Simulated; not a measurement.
# P6Zr4, r2SCAN: a self-consistent calculation at fixed positions

Program: an electronic-structure code (development build), plane waves with its own PAW datasets. The cell is a known structure type with other elements put in, then strained and with its atoms displaced. It was generated, and needn't be a real material.

## Input

Lengths are in Å, energies in eV and positions fractional. Keys for the starting density, mixing and convergence are left out.

```yaml
crystal:
  lattice:
    - [0.070213, 3.373364, -0.118795]
    - [6.549222, -1.549402, 0.019744]
    - [-2.421111, 1.909408, -7.63128]
  atoms:
    - { symbol: P, position: [0.679081, 0.80263, 0.487305] }
    - { symbol: P, position: [0.327427, 0.187771, 0.499216] }
    - { symbol: P, position: [0.771279, 0.638487, 0.098431] }
    - { symbol: P, position: [0.238839, 0.360789, 0.889534] }
    - { symbol: Zr, position: [0.382199, 0.749476, 0.93742] }
    - { symbol: Zr, position: [0.593995, 0.220407, 0.040949] }
    - { symbol: P, position: [0.9794, 0.627017, 0.71557] }
    - { symbol: P, position: [0.030984, 0.363512, 0.270137] }
    - { symbol: Zr, position: [0.13471, 0.986147, 0.717432] }
    - { symbol: Zr, position: [0.866292, 0.011763, 0.292643] }
kpoints:
  mp_grid: { grid: [6, 3, 3], shift: [0.5, 0.5, 0.5] }
magnetization:
  spin_polarized: false
scf:
  occupations: { method: methfessel_paxton, width: 0.0276 }
  lower_state_search: "off"
hamiltonian:
  pseudopotentials: { kind: paw }
  xc: r2scan
basis:
  ecutwfc: 500
```

## Result

- Free energy: -21333.3486 eV per cell, -2133.3349 eV per atom (its zero depends on the PAW datasets)
- Energy extrapolated to zero smearing: -21333.3486 eV per cell
- Valence electrons: 78
- k-points at the start of the run: 27
- Spin: not polarised

Electrons near each atom are the smooth valence density's integral over a sphere (radii in Å: P 1.39, Zr 1.40). The spheres may overlap, only waves up to 11 Å⁻¹ are summed, and the values aren't ionic charges.

| Atom | Electrons |
|---|---|
| P 1 | 4.67 |
| P 2 | 4.74 |
| P 3 | 5.03 |
| P 4 | 5.05 |
| Zr 5 | 10.82 |
| Zr 6 | 10.66 |
| P 7 | 4.85 |
| P 8 | 4.76 |
| Zr 9 | 10.62 |
| Zr 10 | 10.73 |

Long-wave Fourier components of the smooth valence density, as its integral over the cell times exp(-iG·r), in electrons:

| h k l | d, Å | Re | Im |
|---|---|---|---|
| 0 0 1 | 7.572 | 11.8 | 1.35 |
| 0 1 0 | 6.266 | 14.0 | 0.23 |
| 0 1 -1 | 5.769 | 0.89 | 0.32 |
| 0 1 1 | 4.235 | -14.9 | -0.90 |
| 0 1 -2 | 3.793 | -4.14 | -1.32 |
| 0 0 2 | 3.786 | 0.07 | 2.65 |
| 0 2 -1 | 3.269 | -11.6 | -1.50 |
| 1 0 0 | 3.232 | 1.25 | -0.90 |
| 1 -1 1 | 3.228 | -1.46 | -0.97 |
| 1 0 1 | 3.218 | 3.88 | -1.28 |
| 0 2 0 | 3.133 | -3.96 | -2.43 |
| 1 -1 0 | 3.043 | 2.03 | 0.01 |
| 1 -1 2 | 2.901 | -20.4 | -0.56 |
| 0 2 -2 | 2.885 | -16.6 | -1.48 |

This state isn't known to be the ground state.
